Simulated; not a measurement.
# Cs2Tm2Cd2Te6, PBE: a self-consistent calculation at fixed positions

Program: an electronic-structure code (development build), plane waves with its own PAW datasets. The cell is strained, with displaced atoms. It was generated, and needn't be a real material.

## Input

Lengths are in Å, energies in eV and positions fractional. Keys for the starting density, mixing and convergence are left out.

```yaml
crystal:
  lattice:
    - [4.215731, 0.044488, -0.176934]
    - [2.0239, -8.296816, -0.132383]
    - [0.464308, -0.06106, -11.397885]
  atoms:
    - { symbol: Cs, position: [0.282382, 0.504852, 0.241749] }
    - { symbol: Cs, position: [0.742529, 0.508866, 0.742541] }
    - { symbol: Tm, position: [0.022398, 0.963361, 0.48433] }
    - { symbol: Tm, position: [0.012908, 0.011322, 0.003492] }
    - { symbol: Cd, position: [0.442115, 0.075825, 0.741881] }
    - { symbol: Cd, position: [0.508674, 0.935432, 0.256685] }
    - { symbol: Te, position: [0.402262, 0.234198, 0.556565] }
    - { symbol: Te, position: [0.646866, 0.763565, 0.031244] }
    - { symbol: Te, position: [0.624207, 0.769097, 0.467555] }
    - { symbol: Te, position: [0.396708, 0.240547, 0.961061] }
    - { symbol: Te, position: [0.08178, 0.848924, 0.757783] }
    - { symbol: Te, position: [0.949068, 0.1342, 0.247695] }
kpoints:
  mp_grid: { grid: [5, 2, 2], shift: [0.0, 0.5, 0.0] }
magnetization:
  spin_polarized: false
scf:
  occupations: { method: fermi_dirac }
  lower_state_search: "off"
hamiltonian:
  pseudopotentials: { kind: paw }
  xc: pbe
basis:
  ecutwfc: 420
```

## Result

- Free energy: -95562.2931 eV per cell, -7963.5244 eV per atom (its zero depends on the PAW datasets)
- Energy extrapolated to zero smearing: -95561.8860 eV per cell
- Valence electrons: 200
- k-points at the start of the run: 10
- Spin: not polarised

Electrons near each atom are the smooth valence density's integral over a sphere (radii in Å: Cs 1.40, Tm 1.40, Cd 1.40, Te 1.40). The spheres may overlap, only waves up to 11 Å⁻¹ are summed, and the values aren't ionic charges.

| Atom | Electrons |
|---|---|
| Cs 1 | 6.69 |
| Cs 2 | 6.71 |
| Tm 3 | 21.05 |
| Tm 4 | 20.97 |
| Cd 5 | 18.92 |
| Cd 6 | 18.90 |
| Te 7 | 14.24 |
| Te 8 | 14.17 |
| Te 9 | 14.38 |
| Te 10 | 14.23 |
| Te 11 | 14.21 |
| Te 12 | 14.30 |

Long-wave Fourier components of the smooth valence density, as its integral over the cell times exp(-iG·r), in electrons:

| h k l | d, Å | Re | Im |
|---|---|---|---|
| 0 0 1 | 11.368 | -0.15 | 0.31 |
| 0 1 0 | 8.317 | 85.1 | 3.74 |
| 0 1 1 | 6.751 | 6.25 | -10.2 |
| 0 1 -1 | 6.675 | -9.09 | -2.01 |
| 0 0 2 | 5.684 | 12.7 | 0.13 |
| 0 1 2 | 4.719 | 0.64 | 9.06 |
| 0 1 -2 | 4.667 | 12.4 | 1.31 |
| 0 2 0 | 4.159 | 12.5 | 3.84 |
| 1 0 0 | 4.097 | -8.70 | -7.05 |
| 1 1 0 | 4.056 | -7.03 | -1.60 |
| 1 0 1 | 3.954 | 17.1 | -2.70 |
| 1 1 1 | 3.924 | -15.3 | -6.62 |
| 0 2 1 | 3.921 | 4.62 | -18.2 |
| 0 2 -1 | 3.890 | -4.62 | -1.67 |

This state isn't known to be the ground state.
